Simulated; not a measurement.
# In2AuTe4, PBE0: a self-consistent calculation at fixed positions

Program: an electronic-structure code (development build), plane waves with its own PAW datasets. The cell is a known structure type with other elements put in, then strained and with its atoms displaced. It was generated, and needn't be a real material.

## Input

Lengths are in Å, energies in eV and positions fractional. Keys for the starting density, mixing and convergence are left out.

```yaml
crystal:
  lattice:
    - [-0.090898, 6.067909, -0.06722]
    - [6.092257, -0.090898, 0.08235]
    - [2.918357, 3.055704, -6.319497]
  atoms:
    - { symbol: In, position: [0.495312, 0.550777, 0.015452] }
    - { symbol: In, position: [0.75662, 0.233659, 0.520309] }
    - { symbol: Au, position: [0.997541, 0.055111, 0.005837] }
    - { symbol: Te, position: [0.391107, 0.38812, 0.719941] }
    - { symbol: Te, position: [0.6343, 0.126135, 0.246694] }
    - { symbol: Te, position: [0.834143, 0.857901, 0.796774] }
    - { symbol: Te, position: [0.100505, 0.616021, 0.26806] }
kpoints:
  mp_grid: { grid: [2, 2, 2], shift: [0, 0, 0] }
magnetization:
  spin_polarized: false
scf:
  occupations: { method: fermi_dirac }
hamiltonian:
  pseudopotentials: { kind: paw }
  xc: pbe0
basis:
  ecutwfc: 420
```

## Result

The hybrid ran on the mesh above. Its free energy and density were then corrected to a 4×3×3 mesh, by adding the change that a PBE run showed between the two meshes.

- Free energy: -52284.2366 eV per cell, -7469.1767 eV per atom (its zero depends on the PAW datasets)
- Valence electrons: 109
- k-points at the start of the run: 8
- Spin: not polarised

Electrons near each atom are the smooth valence density's integral over a sphere (radii in Å: In 1.40, Au 1.40, Te 1.40). The spheres may overlap, only waves up to 11 Å⁻¹ are summed, and the values aren't ionic charges.

| Atom | Electrons |
|---|---|
| In 1 | 11.79 |
| In 2 | 11.69 |
| Au 3 | 18.03 |
| Te 4 | 14.20 |
| Te 5 | 14.25 |
| Te 6 | 14.42 |
| Te 7 | 14.25 |

Long-wave Fourier components of the smooth valence density, as its integral over the cell times exp(-iG·r), in electrons:

| h k l | d, Å | Re | Im |
|---|---|---|---|
| 0 0 1 | 6.324 | 17.0 | -1.02 |
| 0 1 0 | 5.543 | 3.86 | -11.6 |
| 1 0 1 | 5.514 | 5.72 | -9.63 |
| 0 1 1 | 5.431 | 9.10 | 10.7 |
| 1 0 0 | 5.424 | 4.37 | 15.6 |
| 1 -1 0 | 4.362 | 13.3 | 11.0 |
| 1 1 1 | 4.235 | 12.8 | -8.57 |
| 1 -1 1 | 3.649 | 30.0 | 47.6 |
| 1 -1 -1 | 3.535 | 32.3 | -32.5 |
| 1 1 0 | 3.524 | 25.8 | 35.3 |
| 1 1 2 | 3.513 | 27.3 | -52.9 |
| 0 1 -1 | 3.509 | 8.66 | 9.86 |
| 1 0 2 | 3.497 | 3.31 | 13.6 |
| 1 0 -1 | 3.428 | 7.99 | 0.53 |

This state isn't known to be the ground state.
